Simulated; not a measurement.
# EuF2, PBE +U with spin-orbit coupling: a self-consistent calculation at fixed positions

Program: an electronic-structure code (development build), plane waves with its own PAW datasets. The cell is a known structure type with other elements put in, at an estimated volume. It was generated, and needn't be a real material.

## Input

Lengths are in Å, energies in eV and positions fractional. Keys for the starting density, mixing and convergence are left out.

```yaml
crystal:
  lattice:
    - [0.0, 3.02269328, 3.02269328]
    - [3.02269328, 0.0, 3.02269328]
    - [3.02269328, 3.02269328, 0.0]
  atoms:
    - { symbol: Eu, position: [0.0, 0.0, 0.0] }
    - { symbol: F, position: [0.25, 0.25, 0.25] }
    - { symbol: F, position: [0.75, 0.75, 0.75] }
kpoints:
  mp_grid: { grid: [5, 5, 5], shift: [0.0, 0.0, 0.0] }
magnetization:
  noncollinear: true
  spin_orbit: true
scf:
  occupations: { method: gaussian, width: 0.0339 }
hamiltonian:
  pseudopotentials: { kind: paw_fr }
  xc: pbe
  hubbard:
    projectors: all-electron-ortho-atomic
    sites: [{ species: Eu, l: f, u_eff: 7.03 }]
basis:
  ecutwfc: 420
```

## Result

- Free energy: -10389.9996 eV per cell, -3463.3332 eV per atom (its zero depends on the PAW datasets)
- Energy extrapolated to zero smearing: -10389.9946 eV per cell
- Valence electrons: 31
- k-points at the start of the run: 10
- Spin: spinor wavefunctions, with every site's spin moment under 0.01 μB

Electrons near each atom are the smooth valence density's integral over a sphere (radii in Å: Eu 1.40, F 0.96). The spheres may overlap, only waves up to 11 Å⁻¹ are summed, and the values aren't ionic charges.

| Atom | Electrons |
|---|---|
| Eu 1 | 14.59 |
| F 2 | 6.68 |
| F 3 | 6.68 |

Eigenvalues of the Hubbard occupation matrices (spin and orbital together):

- Eu 1 4f: 0.00 0.00 0.00 0.00 0.01 0.01 0.33 0.33 1.00 1.00 1.00 1.00 1.00 1.00

Long-wave Fourier components of the smooth valence density, as its integral over the cell times exp(-iG·r), in electrons:

| h k l | d, Å | Re | Im |
|---|---|---|---|
| 0 1 0 | 3.490 | 10.9 | 0.00 |
| 1 0 0 | 3.490 | 10.9 | 0.00 |
| 0 0 1 | 3.490 | 10.9 | 0.00 |
| 1 1 1 | 3.490 | 10.9 | 0.00 |
| 0 1 1 | 3.023 | -1.32 | 0.00 |
| 1 0 1 | 3.023 | -1.32 | 0.00 |
| 1 1 0 | 3.023 | -1.32 | 0.00 |
| 1 -1 0 | 2.137 | 15.2 | 0.00 |
| 0 1 -1 | 2.137 | 15.2 | 0.00 |
| 1 0 -1 | 2.137 | 15.2 | 0.00 |
| 1 2 1 | 2.137 | 15.2 | 0.00 |
| 2 1 1 | 2.137 | 15.2 | 0.00 |
| 1 1 2 | 2.137 | 15.2 | 0.00 |
| 0 2 1 | 1.823 | 5.11 | 0.00 |

A later search on this cell and these settings reached a state 2670 meV per atom lower, so the state above isn't the ground state.
